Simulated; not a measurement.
# TbO4BrBi2, PBE: a self-consistent calculation at fixed positions

Program: an electronic-structure code (development build), plane waves with its own PAW datasets. The cell is strained, with displaced atoms. It was generated, and needn't be a real material.

## Input

Lengths are in Å, energies in eV and positions fractional. Keys for the starting density, mixing and convergence are left out.

```yaml
crystal:
  lattice:
    - [3.941328, -0.006998, 0.007179]
    - [-0.006998, 3.964614, 0.00502]
    - [0.016943, 0.011847, 9.398728]
  atoms:
    - { symbol: Tb, position: [0.996816, 0.985021, 0.002918] }
    - { symbol: O, position: [0.546203, 0.008936, 0.846546] }
    - { symbol: O, position: [0.016468, 0.490977, 0.834447] }
    - { symbol: O, position: [0.502793, 0.011211, 0.158907] }
    - { symbol: O, position: [0.983823, 0.522353, 0.153258] }
    - { symbol: Br, position: [0.994402, 0.974856, 0.501282] }
    - { symbol: Bi, position: [0.507326, 0.511449, 0.727922] }
    - { symbol: Bi, position: [0.504795, 0.479975, 0.279669] }
kpoints:
  mp_grid: { grid: [5, 5, 2], shift: [0.5, 0.0, 0.5] }
magnetization:
  spin_polarized: false
scf:
  occupations: { method: fermi_dirac }
  lower_state_search: "off"
hamiltonian:
  pseudopotentials: { kind: paw }
  xc: pbe
basis:
  ecutwfc: 420
```

## Result

- Free energy: -39789.3056 eV per cell, -4973.6632 eV per atom (its zero depends on the PAW datasets)
- Energy extrapolated to zero smearing: -39788.9370 eV per cell
- Valence electrons: 80
- k-points at the start of the run: 25
- Spin: not polarised

Electrons near each atom are the smooth valence density's integral over a sphere (radii in Å: Tb 1.40, O 0.95, Br 1.40, Bi 1.40). The spheres may overlap, only waves up to 11 Å⁻¹ are summed, and the values aren't ionic charges.

| Atom | Electrons |
|---|---|
| Tb 1 | 16.77 |
| O 2 | 5.64 |
| O 3 | 5.66 |
| O 4 | 5.64 |
| O 5 | 5.64 |
| Br 6 | 6.06 |
| Bi 7 | 12.71 |
| Bi 8 | 12.66 |

Long-wave Fourier components of the smooth valence density, as its integral over the cell times exp(-iG·r), in electrons:

| h k l | d, Å | Re | Im |
|---|---|---|---|
| 0 0 1 | 9.399 | 19.7 | -0.02 |
| 0 0 2 | 4.699 | -9.64 | 0.14 |
| 0 1 0 | 3.965 | -1.58 | 1.23 |
| 1 0 0 | 3.941 | -1.43 | 2.73 |
| 0 1 1 | 3.656 | 11.6 | -0.04 |
| 0 1 -1 | 3.650 | 13.7 | 1.32 |
| 1 0 1 | 3.639 | 12.0 | 1.11 |
| 1 0 -1 | 3.630 | 12.8 | 0.70 |
| 0 0 3 | 3.133 | -1.70 | -1.75 |
| 0 1 2 | 3.034 | 31.1 | 1.27 |
| 0 1 -2 | 3.026 | 28.4 | 2.80 |
| 1 0 2 | 3.025 | 28.9 | -2.06 |
| 1 0 -2 | 3.014 | 29.3 | 0.76 |
| 1 -1 0 | 2.800 | 10.9 | -1.62 |

This state isn't known to be the ground state.
